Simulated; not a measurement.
# Pb3Tb, PBEsol: a self-consistent calculation at fixed positions

Program: an electronic-structure code (development build), plane waves with its own PAW datasets. The cell is strained, with displaced atoms. It was generated, and needn't be a real material.

## Input

Lengths are in Å, energies in eV and positions fractional. Keys for the starting density, mixing and convergence are left out.

```yaml
crystal:
  lattice:
    - [4.820025, 0.001353, -0.001742]
    - [0.001353, 4.818903, 0.002492]
    - [-0.001742, 0.002492, 4.816676]
  atoms:
    - { symbol: Pb, position: [0.00507, 0.491354, 0.494821] }
    - { symbol: Pb, position: [0.519642, 0.980906, 0.493282] }
    - { symbol: Pb, position: [0.46537, 0.514354, 0.000559] }
    - { symbol: Tb, position: [0.985208, 0.97441, 0.977854] }
kpoints:
  mp_grid: { grid: [4, 4, 4], shift: [0.5, 0.5, 0.5] }
magnetization:
  spin_polarized: false
scf:
  occupations: { method: gaussian, width: 0.0256 }
  lower_state_search: "off"
hamiltonian:
  pseudopotentials: { kind: paw }
  xc: pbesol
basis:
  ecutwfc: 420
```

## Result

- Free energy: -45098.1403 eV per cell, -11274.5351 eV per atom (its zero depends on the PAW datasets)
- Energy extrapolated to zero smearing: -45098.1240 eV per cell
- Valence electrons: 61
- k-points at the start of the run: 32
- Spin: not polarised

Electrons near each atom are the smooth valence density's integral over a sphere (radii in Å: Pb 1.40, Tb 1.40). The spheres may overlap, only waves up to 11 Å⁻¹ are summed, and the values aren't ionic charges.

| Atom | Electrons |
|---|---|
| Pb 1 | 12.07 |
| Pb 2 | 12.07 |
| Pb 3 | 12.08 |
| Tb 4 | 16.87 |

Long-wave Fourier components of the smooth valence density, as its integral over the cell times exp(-iG·r), in electrons:

| h k l | d, Å | Re | Im |
|---|---|---|---|
| 1 0 0 | 4.820 | 4.79 | 0.09 |
| 0 1 0 | 4.819 | 4.31 | 4.10 |
| 0 0 1 | 4.817 | 4.40 | 1.28 |
| 1 1 0 | 3.409 | 3.75 | 4.12 |
| 0 1 1 | 3.409 | 3.76 | 3.94 |
| 1 0 -1 | 3.408 | 4.32 | -3.29 |
| 1 -1 0 | 3.407 | 4.08 | 4.43 |
| 1 0 1 | 3.406 | 4.04 | 0.45 |
| 0 1 -1 | 3.405 | 4.27 | 0.55 |
| 1 -1 -1 | 2.783 | 30.7 | -2.91 |
| 1 1 1 | 2.783 | 30.6 | 5.70 |
| 1 1 -1 | 2.782 | 31.4 | 1.77 |
| 1 -1 1 | 2.780 | 31.0 | 1.09 |
| 2 0 0 | 2.410 | 25.8 | 2.41 |

This state isn't known to be the ground state.
